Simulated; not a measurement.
# AuF5Ni, revPBE with spin-orbit coupling: a self-consistent calculation at fixed positions

Program: an electronic-structure code (development build), plane waves with its own PAW datasets. The cell is a known structure type with other elements put in, at an estimated volume. It was generated, and needn't be a real material.

## Input

Lengths are in Å, energies in eV and positions fractional. Keys for the starting density, mixing and convergence are left out.

```yaml
crystal:
  lattice:
    - [5.52394048, 0.0, 0.0]
    - [0.03207966, 4.96805453, 0.0]
    - [-0.56396904, -1.11482672, 3.48153936]
  atoms:
    - { symbol: Au, position: [0.0, 0.0, 0.0] }
    - { symbol: F, position: [0.1389, 0.2717, 0.8031] }
    - { symbol: F, position: [0.8611, 0.7283, 0.1969] }
    - { symbol: F, position: [0.5, 0.5, 0.5] }
    - { symbol: F, position: [0.686, 0.1416, 0.8871] }
    - { symbol: F, position: [0.314, 0.8584, 0.1129] }
    - { symbol: Ni, position: [0.5, 0.5, 0.0], spin: 2, spin_axis: [-0.15247, -0.30139, 0.94123] }
kpoints:
  mp_grid: { grid: [4, 4, 5], shift: [0.5, 0.0, 0.5] }
magnetization:
  noncollinear: true
  spin_orbit: true
scf:
  occupations: { method: fermi_dirac }
hamiltonian:
  pseudopotentials: { kind: paw_fr }
  xc: revpbe
basis:
  ecutwfc: 420
```

## Result

- Free energy: -23085.0694 eV per cell, -3297.8671 eV per atom (its zero depends on the PAW datasets)
- Energy extrapolated to zero smearing: -23085.0563 eV per cell
- Valence electrons: 72
- k-points at the start of the run: 40
- Spin: spinor wavefunctions
- Total spin moment of the cell: about (-0.3, -0.5, 1.9) μB

Electrons near each atom are the smooth valence density's integral over a sphere (radii in Å: Au 1.40, F 0.96, Ni 1.38). The spheres may overlap, only waves up to 11 Å⁻¹ are summed, and the values aren't ionic charges. The spin moments are the program's own, under a smooth weight round each atom that overlaps its neighbours', so an atom can show some of a neighbour's spin and they needn't add up to the total.

| Atom | Electrons | Spin moment (x, y, z), μB |
|---|---|---|
| Au 1 | 18.36 | 0.00, -0.01, 0.04 |
| F 2 | 6.71 | -0.01, -0.02, 0.06 |
| F 3 | 6.71 | -0.01, -0.02, 0.06 |
| F 4 | 6.78 | -0.04, -0.07, 0.24 |
| F 5 | 6.75 | -0.02, -0.02, 0.09 |
| F 6 | 6.75 | -0.02, -0.02, 0.09 |
| Ni 7 | 17.71 | -0.29, -0.44, 1.57 |

Long-wave Fourier components of the smooth valence density, as its integral over the cell times exp(-iG·r), in electrons:

| h k l | d, Å | Re | Im |
|---|---|---|---|
| 1 0 0 | 5.455 | -3.45 | 0.00 |
| 0 1 0 | 4.731 | -0.58 | 0.00 |
| 1 -1 0 | 3.651 | 30.2 | 0.00 |
| 1 1 0 | 3.502 | 28.6 | 0.00 |
| 0 0 1 | 3.482 | 33.7 | 0.00 |
| 0 1 -1 | 3.331 | -7.20 | 0.00 |
| 1 0 -1 | 3.171 | 1.64 | 0.00 |
| 1 1 -1 | 3.010 | 21.0 | 0.00 |
| 1 0 1 | 2.745 | 3.33 | 0.00 |
| 2 0 0 | 2.727 | 19.7 | 0.00 |
| 1 -1 1 | 2.700 | 3.83 | 0.00 |
| 0 1 1 | 2.468 | 20.0 | 0.00 |
| 2 -1 0 | 2.407 | 3.25 | 0.00 |
| 1 -1 -1 | 2.371 | 19.4 | 0.00 |

This state isn't known to be the ground state.
